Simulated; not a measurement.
# O2Gd2, ωPBEh: a self-consistent calculation at fixed positions

Program: an electronic-structure code (development build), plane waves with its own PAW datasets. The cell is a crystal's, with a point defect. It was generated, and needn't be a real material.

## Input

Lengths are in Å, energies in eV and positions fractional. Keys for the starting density, mixing and convergence are left out.

```yaml
crystal:
  lattice:
    - [3.693337, 0.099408, 0.042368]
    - [-1.760579, 3.244978, 0.009991]
    - [0.074978, 0.063704, 6.942499]
  atoms:
    - { symbol: O, position: [0.358774, 0.685021, 0.617359] }
    - { symbol: O, position: [0.653779, 0.330806, 0.380027] }
    - { symbol: Gd, position: [0.346435, 0.668322, 0.295783], spin: 7.0 }
    - { symbol: Gd, position: [0.689658, 0.350777, 0.726799], spin: -7.0 }
kpoints:
  mp_grid: { grid: [3, 3, 2], shift: [0, 0, 0] }
magnetization:
  spin_polarized: true
scf:
  occupations: { method: gaussian, width: 0.0104 }
hamiltonian:
  pseudopotentials: { kind: paw }
  xc: wpbeh
basis:
  ecutwfc: 420
```

## Result

The hybrid ran on the mesh above. Its free energy and density were then corrected to a 6×6×3 mesh, by adding the change that a PBE run showed between the two meshes.

- Free energy: -19797.6041 eV per cell, -4949.4010 eV per atom (its zero depends on the PAW datasets)
- Valence electrons: 48
- k-points at the start of the run: 10
- Spin: collinear
- Total spin moment of the cell: about 0.0 μB

Electrons near each atom are the smooth valence density's integral over a sphere (radii in Å: O 0.95, Gd 1.40). The spheres may overlap, only waves up to 11 Å⁻¹ are summed, and the values aren't ionic charges. The spin moments are the program's own, from other spheres that don't overlap.

| Atom | Electrons | Spin moment, μB |
|---|---|---|
| O 1 | 5.78 | 0.03 |
| O 2 | 5.79 | -0.02 |
| Gd 3 | 15.83 | 6.83 |
| Gd 4 | 15.67 | -6.90 |

Long-wave Fourier components of the smooth valence density, as its integral over the cell times exp(-iG·r), in electrons:

| h k l | d, Å | Re | Im |
|---|---|---|---|
| 0 0 1 | 6.940 | -15.1 | 0.38 |
| 0 0 2 | 3.470 | -19.9 | 3.01 |
| 1 0 0 | 3.293 | -16.3 | 1.38 |
| 0 1 0 | 3.291 | -16.3 | 0.96 |
| 1 -1 0 | 3.148 | -14.7 | 0.52 |
| 1 0 1 | 3.008 | -6.31 | 2.62 |
| 0 1 1 | 2.994 | 16.8 | -2.41 |
| 0 1 -1 | 2.953 | -5.78 | -0.67 |
| 1 0 -1 | 2.943 | 18.9 | -0.82 |
| 1 -1 1 | 2.877 | 16.8 | -2.40 |
| 1 -1 -1 | 2.856 | -6.45 | -0.26 |
| 1 0 2 | 2.423 | 6.62 | -3.25 |
| 0 1 2 | 2.409 | 8.93 | -0.68 |
| 0 1 -2 | 2.367 | 6.94 | 1.58 |

This state isn't known to be the ground state.
